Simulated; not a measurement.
# Y2Li2F8, LDA: a self-consistent calculation at fixed positions

Program: an electronic-structure code (development build), plane waves with its own PAW datasets. The cell is strained, with displaced atoms. It was generated, and needn't be a real material.

## Input

Lengths are in Å, energies in eV and positions fractional. Keys for the starting density, mixing and convergence are left out.

```yaml
crystal:
  lattice:
    - [0.070619, 5.085439, 0.07354]
    - [4.983478, 0.070619, -0.025246]
    - [2.553304, 2.501548, -5.373351]
  atoms:
    - { symbol: "Y", position: [0.907295, 0.618415, 0.739136] }
    - { symbol: "Y", position: [0.123794, 0.374941, 0.267295] }
    - { symbol: Li, position: [0.379934, 0.142771, 0.736684] }
    - { symbol: Li, position: [0.606215, 0.858261, 0.267116] }
    - { symbol: F, position: [0.114683, 0.755741, 0.915177] }
    - { symbol: F, position: [0.261036, 0.945175, 0.404448] }
    - { symbol: F, position: [0.452647, 0.319252, 0.914203] }
    - { symbol: F, position: [0.842036, 0.627714, 0.398534] }
    - { symbol: F, position: [0.874144, 0.236554, 0.077836] }
    - { symbol: F, position: [0.745207, 0.009568, 0.59268] }
    - { symbol: F, position: [0.538455, 0.666432, 0.107972] }
    - { symbol: F, position: [0.182121, 0.368745, 0.595033] }
kpoints:
  mp_grid: { grid: [4, 4, 4], shift: [0.5, 0.5, 0.0] }
magnetization:
  spin_polarized: false
scf:
  occupations: { method: fermi_dirac }
  lower_state_search: "off"
hamiltonian:
  pseudopotentials: { kind: paw }
  xc: lda
basis:
  ecutwfc: 420
```

## Result

- Free energy: -14267.3056 eV per cell, -1188.9421 eV per atom (its zero depends on the PAW datasets)
- Energy extrapolated to zero smearing: -14267.3056 eV per cell
- Valence electrons: 84
- k-points at the start of the run: 32
- Spin: not polarised

Electrons near each atom are the smooth valence density's integral over a sphere (radii in Å: Y 1.40, Li 1.40, F 0.96). The spheres may overlap, only waves up to 11 Å⁻¹ are summed, and the values aren't ionic charges.

| Atom | Electrons |
|---|---|
| Y 1 | 9.23 |
| Y 2 | 9.09 |
| Li 3 | 4.20 |
| Li 4 | 4.40 |
| F 5 | 6.74 |
| F 6 | 6.76 |
| F 7 | 6.71 |
| F 8 | 6.77 |
| F 9 | 6.72 |
| F 10 | 6.74 |
| F 11 | 6.72 |
| F 12 | 6.79 |

Long-wave Fourier components of the smooth valence density, as the integral over the cell of the density times exp(-iG·r), in electrons:

| h k l | d, Å | Re | Im |
|---|---|---|---|
| 0 0 1 | 5.396 | -1.16 | -0.79 |
| 1 0 0 | 4.650 | 10.7 | -1.73 |
| 1 0 1 | 4.548 | -7.95 | 2.36 |
| 0 1 1 | 4.541 | -6.35 | -1.36 |
| 0 1 0 | 4.505 | -9.37 | 1.21 |
| 1 1 1 | 3.609 | -1.75 | -1.16 |
| 1 -1 0 | 3.509 | -0.20 | 0.12 |
| 1 1 0 | 3.018 | -12.9 | 2.20 |
| 1 1 2 | 2.982 | 12.2 | 0.73 |
| 1 -1 -1 | 2.979 | -11.2 | -0.76 |
| 1 0 -1 | 2.977 | -6.70 | -0.80 |
| 0 1 2 | 2.931 | -3.78 | -1.62 |
| 1 -1 1 | 2.905 | 10.1 | -1.12 |
| 0 1 -1 | 2.902 | -7.53 | -2.16 |

This state isn't known to be the ground state.
